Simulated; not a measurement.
# Fe2Ge2, PBE with spin-orbit coupling: a self-consistent calculation at fixed positions

Program: an electronic-structure code (development build), plane waves with its own PAW datasets. The cell is a known structure type with other elements put in, at an estimated volume. It was generated, and needn't be a real material.

## Input

Lengths are in Å, energies in eV and positions fractional. Keys for the starting density, mixing and convergence are left out.

```yaml
crystal:
  lattice:
    - [2.35473447, 2.35473447, 4.70946894]
    - [-2.35473447, 2.35473447, 0.0]
    - [2.35473447, 2.35473447, 0.0]
  atoms:
    - { symbol: Fe, position: [0.0, 0.0, 0.0], spin: 4, spin_axis: [0.70711, 0.70711, 0.0] }
    - { symbol: Fe, position: [0.5, 0.5, 0.0], spin: -4, spin_axis: [0.70711, 0.70711, 0.0] }
    - { symbol: Ge, position: [0.0, 0.5, 0.5] }
    - { symbol: Ge, position: [0.5, 0.0, 0.5] }
kpoints:
  mp_grid: { grid: [4, 5, 7], shift: [0.0, 0.0, 0.5] }
magnetization:
  noncollinear: true
  spin_orbit: true
scf:
  occupations: { method: fermi_dirac }
hamiltonian:
  pseudopotentials: { kind: paw_fr }
  xc: pbe
basis:
  ecutwfc: 420
```

## Result

- Free energy: -17549.8488 eV per cell, -4387.4622 eV per atom (its zero depends on the PAW datasets)
- Energy extrapolated to zero smearing: -17549.7848 eV per cell
- Valence electrons: 60
- k-points at the start of the run: 45
- Spin: spinor wavefunctions
- Total spin moment of the cell: about (0.0, 0.0, 0.0) μB

Electrons near each atom are the smooth valence density's integral over a sphere (radii in Å: Fe 1.40, Ge 1.40). The spheres may overlap, only waves up to 11 Å⁻¹ are summed, and the values aren't ionic charges. The spin moments are the program's own, under a smooth weight round each atom that overlaps its neighbours', so an atom can show some of a neighbour's spin and they needn't add up to the total.

| Atom | Electrons | Spin moment (x, y, z), μB |
|---|---|---|
| Fe 1 | 15.96 | 0.81, 0.81, 0.00 |
| Fe 2 | 15.96 | -0.81, -0.81, 0.00 |
| Ge 3 | 13.37 | 0.01, 0.01, 0.00 |
| Ge 4 | 13.37 | -0.01, -0.01, 0.00 |

Long-wave Fourier components of the smooth valence density, as its integral over the cell times exp(-iG·r), in electrons:

| h k l | d, Å | Re | Im |
|---|---|---|---|
| 0 0 1 | 2.719 | 3.39 | 0.00 |
| 1 1 0 | 2.719 | 3.39 | 0.00 |
| 1 -1 0 | 2.719 | 3.39 | 0.00 |
| 2 0 1 | 2.719 | 3.39 | 0.00 |
| 1 1 1 | 2.355 | 35.9 | 0.00 |
| 1 -1 1 | 2.355 | 35.9 | 0.00 |
| 2 0 0 | 2.355 | 35.8 | 0.00 |
| 0 2 0 | 1.665 | 26.2 | 0.00 |
| 1 1 -1 | 1.665 | 26.2 | 0.00 |
| 1 -1 -1 | 1.665 | 26.2 | 0.00 |
| 2 0 2 | 1.665 | 26.2 | 0.00 |
| 3 1 1 | 1.665 | 26.2 | 0.00 |
| 3 -1 1 | 1.665 | 26.2 | 0.00 |
| 2 0 -1 | 1.420 | 0.31 | 0.00 |

This state isn't known to be the ground state.
